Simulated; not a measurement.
# Sn2Co5, r2SCAN: a self-consistent calculation at fixed positions

Program: an electronic-structure code (development build), plane waves with its own PAW datasets. The cell is a crystal's, with a point defect. It was generated, and needn't be a real material.

## Input

Lengths are in Å, energies in eV and positions fractional. Keys for the starting density, mixing and convergence are left out.

```yaml
crystal:
  lattice:
    - [2.653608, 4.552899, 0.010518]
    - [-2.629096, 4.538747, -0.000476]
    - [0.008824, 0.004653, 4.250464]
  atoms:
    - { symbol: Sn, position: [0.343243, 0.345047, 0.273082] }
    - { symbol: Sn, position: [0.671847, 0.66291, 0.761755] }
    - { symbol: Co, position: [0.851122, 0.822037, 0.27101] }
    - { symbol: Co, position: [0.142538, 0.679959, 0.735994] }
    - { symbol: Co, position: [0.339705, 0.823278, 0.249227] }
    - { symbol: Co, position: [0.168026, 0.167457, 0.738709] }
    - { symbol: Co, position: [0.674317, 0.155833, 0.753631] }
kpoints:
  mp_grid: { grid: [4, 4, 4], shift: [0.5, 0.5, 0.5] }
magnetization:
  spin_polarized: false
scf:
  occupations: { method: fermi_dirac, width: 0.1194 }
  lower_state_search: "off"
hamiltonian:
  pseudopotentials: { kind: paw }
  xc: r2scan
basis:
  ecutwfc: 500
```

## Result

- Free energy: -37731.1235 eV per cell, -5390.1605 eV per atom (its zero depends on the PAW datasets)
- Energy extrapolated to zero smearing: -37730.8251 eV per cell
- Valence electrons: 113
- k-points at the start of the run: 32
- Spin: not polarised

Electrons near each atom are the smooth valence density's integral over a sphere (radii in Å: Sn 1.40, Co 1.39). The spheres may overlap, only waves up to 11 Å⁻¹ are summed, and the values aren't ionic charges.

| Atom | Electrons |
|---|---|
| Sn 1 | 12.58 |
| Sn 2 | 12.58 |
| Co 3 | 16.82 |
| Co 4 | 16.95 |
| Co 5 | 16.81 |
| Co 6 | 16.73 |
| Co 7 | 16.80 |

Long-wave Fourier components of the smooth valence density, as its integral over the cell times exp(-iG·r), in electrons:

| h k l | d, Å | Re | Im |
|---|---|---|---|
| 1 0 0 | 4.578 | -0.33 | -11.3 |
| 0 1 0 | 4.557 | 10.7 | 15.1 |
| 1 1 0 | 4.546 | -2.57 | 14.6 |
| 0 0 1 | 4.250 | -4.58 | 14.6 |
| 1 0 1 | 3.122 | -7.15 | 10.5 |
| 0 1 -1 | 3.112 | -19.3 | 2.47 |
| 1 1 1 | 3.108 | 4.50 | 0.14 |
| 1 0 -1 | 3.108 | 3.19 | -6.28 |
| 0 1 1 | 3.104 | 19.0 | -3.27 |
| 1 1 -1 | 3.101 | -2.32 | -6.54 |
| 1 -1 0 | 2.641 | 2.95 | -2.65 |
| 2 1 0 | 2.635 | -20.9 | 3.41 |
| 1 2 0 | 2.623 | 2.43 | 0.69 |
| 2 0 0 | 2.289 | -27.5 | -7.74 |

This state isn't known to be the ground state.
